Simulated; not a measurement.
# Na8Cl7, r2SCAN: a self-consistent calculation at fixed positions

Program: an electronic-structure code (development build), plane waves with its own PAW datasets. The cell is a crystal's, with a point defect. It was generated, and needn't be a real material.

## Input

Lengths are in Å, energies in eV and positions fractional. Keys for the starting density, mixing and convergence are left out.

```yaml
crystal:
  lattice:
    - [0.0, 5.71734835, 5.71734835]
    - [5.71734835, 0.0, 5.71734835]
    - [5.71734835, 5.71734835, 0.0]
  atoms:
    - { symbol: Na, position: [0.0, 0.0, 0.0] }
    - { symbol: Na, position: [0.0, 0.0, 0.5], spin: 0.1667 }
    - { symbol: Na, position: [0.0, 0.5, 0.0], spin: 0.1667 }
    - { symbol: Na, position: [0.0, 0.5, 0.5], spin: 0.1667 }
    - { symbol: Na, position: [0.5, 0.0, 0.0], spin: 0.1667 }
    - { symbol: Na, position: [0.5, 0.0, 0.5], spin: 0.1667 }
    - { symbol: Na, position: [0.5, 0.5, 0.0], spin: 0.1667 }
    - { symbol: Na, position: [0.5, 0.5, 0.5] }
    - { symbol: Cl, position: [0.25, 0.25, 0.25] }
    - { symbol: Cl, position: [0.25, 0.25, 0.75] }
    - { symbol: Cl, position: [0.25, 0.75, 0.25] }
    - { symbol: Cl, position: [0.25, 0.75, 0.75] }
    - { symbol: Cl, position: [0.75, 0.25, 0.25] }
    - { symbol: Cl, position: [0.75, 0.25, 0.75] }
    - { symbol: Cl, position: [0.75, 0.75, 0.25] }
kpoints:
  mp_grid: { grid: [3, 3, 3], shift: [0.0, 0.0, 0.0] }
magnetization:
  spin_polarized: true
scf:
  occupations: { method: fermi_dirac, width: 0.0484 }
hamiltonian:
  pseudopotentials: { kind: paw }
  xc: r2scan
basis:
  ecutwfc: 500
```

## Result

- Free energy: -19522.0497 eV per cell, -1301.4700 eV per atom (its zero depends on the PAW datasets)
- Energy extrapolated to zero smearing: -19522.0467 eV per cell
- Valence electrons: 121
- k-points at the start of the run: 4
- Spin: collinear
- Total spin moment of the cell: about 0.9 μB

Electrons near each atom are the smooth valence density's integral over a sphere (radii in Å: Na 1.40, Cl 1.28). The spheres may overlap, only waves up to 11 Å⁻¹ are summed, and the values aren't ionic charges. The spin moments are the program's own, from other spheres that don't overlap.

| Atom | Electrons | Spin moment, μB |
|---|---|---|
| Na 1 | 8.22 | 0.00 |
| Na 2 | 8.20 | 0.02 |
| Na 3 | 8.20 | 0.02 |
| Na 4 | 8.20 | 0.02 |
| Na 5 | 8.20 | 0.02 |
| Na 6 | 8.20 | 0.02 |
| Na 7 | 8.20 | 0.02 |
| Na 8 | 8.22 | 0.00 |
| Cl 9 | 6.25 | 0.00 |
| Cl 10 | 6.24 | 0.02 |
| Cl 11 | 6.24 | 0.02 |
| Cl 12 | 6.24 | 0.02 |
| Cl 13 | 6.24 | 0.02 |
| Cl 14 | 6.24 | 0.02 |
| Cl 15 | 6.24 | 0.02 |

Long-wave Fourier components of the smooth valence density, as its integral over the cell times exp(-iG·r), in electrons:

| h k l | d, Å | Re | Im |
|---|---|---|---|
| 0 0 1 | 6.602 | 0.00 | -6.10 |
| 0 1 0 | 6.602 | 0.00 | -6.10 |
| 1 0 0 | 6.602 | 0.00 | -6.10 |
| 1 1 1 | 6.602 | 0.00 | 6.10 |
| 0 1 1 | 5.717 | 5.82 | 0.00 |
| 1 0 1 | 5.717 | 5.82 | 0.00 |
| 1 1 0 | 5.717 | 5.82 | 0.00 |
| 0 1 -1 | 4.043 | -4.81 | 0.00 |
| 1 0 -1 | 4.043 | -4.81 | 0.00 |
| 1 1 2 | 4.043 | -4.81 | 0.00 |
| 1 2 1 | 4.043 | -4.81 | 0.00 |
| 1 -1 0 | 4.043 | -4.81 | 0.00 |
| 2 1 1 | 4.043 | -4.81 | 0.00 |
| 0 1 2 | 3.448 | 0.00 | 4.16 |

This state isn't known to be the ground state.
